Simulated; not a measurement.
# Se8Fe4Li4, r2SCAN: a self-consistent calculation at fixed positions

Program: an electronic-structure code (development build), plane waves with its own PAW datasets. The cell is a known structure type with other elements put in, at an estimated volume. It was generated, and needn't be a real material.

## Input

Lengths are in Å, energies in eV and positions fractional. Keys for the starting density, mixing and convergence are left out.

```yaml
crystal:
  lattice:
    - [6.700489, 0.0, 0.0]
    - [0.0, 8.117621, 0.0]
    - [0.0, 0.0, 6.406653]
  atoms:
    - { symbol: Se, position: [0.0637, 0.1152, 0.6337] }
    - { symbol: Se, position: [0.9363, 0.8848, 0.1337] }
    - { symbol: Se, position: [0.4363, 0.6152, 0.1337] }
    - { symbol: Se, position: [0.5637, 0.3848, 0.6337] }
    - { symbol: Se, position: [0.406, 0.1371, 0.1131] }
    - { symbol: Se, position: [0.594, 0.8629, 0.6131] }
    - { symbol: Se, position: [0.094, 0.6371, 0.6131] }
    - { symbol: Se, position: [0.906, 0.3629, 0.1131] }
    - { symbol: Fe, position: [0.0735, 0.1256, 0.0] }
    - { symbol: Fe, position: [0.9265, 0.8744, 0.5] }
    - { symbol: Fe, position: [0.4265, 0.6256, 0.5] }
    - { symbol: Fe, position: [0.5735, 0.3744, 0.0] }
    - { symbol: Li, position: [0.0849, 0.6188, 0.003] }
    - { symbol: Li, position: [0.9151, 0.3812, 0.503] }
    - { symbol: Li, position: [0.4151, 0.1188, 0.503] }
    - { symbol: Li, position: [0.5849, 0.8812, 0.003] }
kpoints:
  mp_grid: { grid: [3, 3, 3], shift: [0.0, 0.5, 0.5] }
magnetization:
  spin_polarized: false
scf:
  occupations: { method: fermi_dirac }
  lower_state_search: "off"
hamiltonian:
  pseudopotentials: { kind: paw }
  xc: r2scan
basis:
  ecutwfc: 500
```

## Result

- Free energy: -62594.7623 eV per cell, -3912.1726 eV per atom (its zero depends on the PAW datasets)
- Energy extrapolated to zero smearing: -62594.5424 eV per cell
- Valence electrons: 204
- k-points at the start of the run: 8
- Spin: not polarised

Electrons near each atom are the smooth valence density's integral over a sphere (radii in Å: Se 1.40, Fe 1.40, Li 1.40). The spheres may overlap, only waves up to 11 Å⁻¹ are summed, and the values aren't ionic charges.

| Atom | Electrons |
|---|---|
| Se 1 | 15.14 |
| Se 2 | 15.14 |
| Se 3 | 15.14 |
| Se 4 | 15.14 |
| Se 5 | 15.14 |
| Se 6 | 15.14 |
| Se 7 | 15.14 |
| Se 8 | 15.14 |
| Fe 9 | 15.70 |
| Fe 10 | 15.70 |
| Fe 11 | 15.70 |
| Fe 12 | 15.70 |
| Li 13 | 2.84 |
| Li 14 | 2.84 |
| Li 15 | 2.84 |
| Li 16 | 2.84 |

Long-wave Fourier components of the smooth valence density, as its integral over the cell times exp(-iG·r), in electrons:

| h k l | d, Å | Re | Im |
|---|---|---|---|
| 1 1 0 | 5.168 | 37.7 | 0.00 |
| 1 -1 0 | 5.168 | 37.7 | 0.00 |
| 0 1 1 | 5.029 | 0.04 | -40.5 |
| 0 1 -1 | 5.029 | -0.04 | -40.5 |
| 0 2 0 | 4.059 | -1.19 | 0.00 |
| 1 1 1 | 4.022 | -0.85 | -17.2 |
| 1 1 -1 | 4.022 | 0.85 | -17.2 |
| 1 -1 1 | 4.022 | -0.85 | -17.2 |
| 1 -1 -1 | 4.022 | 0.85 | -17.2 |
| 1 2 0 | 3.472 | -70.4 | 0.00 |
| 1 -2 0 | 3.472 | 70.4 | 0.00 |
| 2 0 0 | 3.350 | 82.9 | 0.00 |
| 0 0 2 | 3.203 | 56.6 | -90.3 |
| 2 1 0 | 3.097 | -11.5 | 0.00 |

This state isn't known to be the ground state.
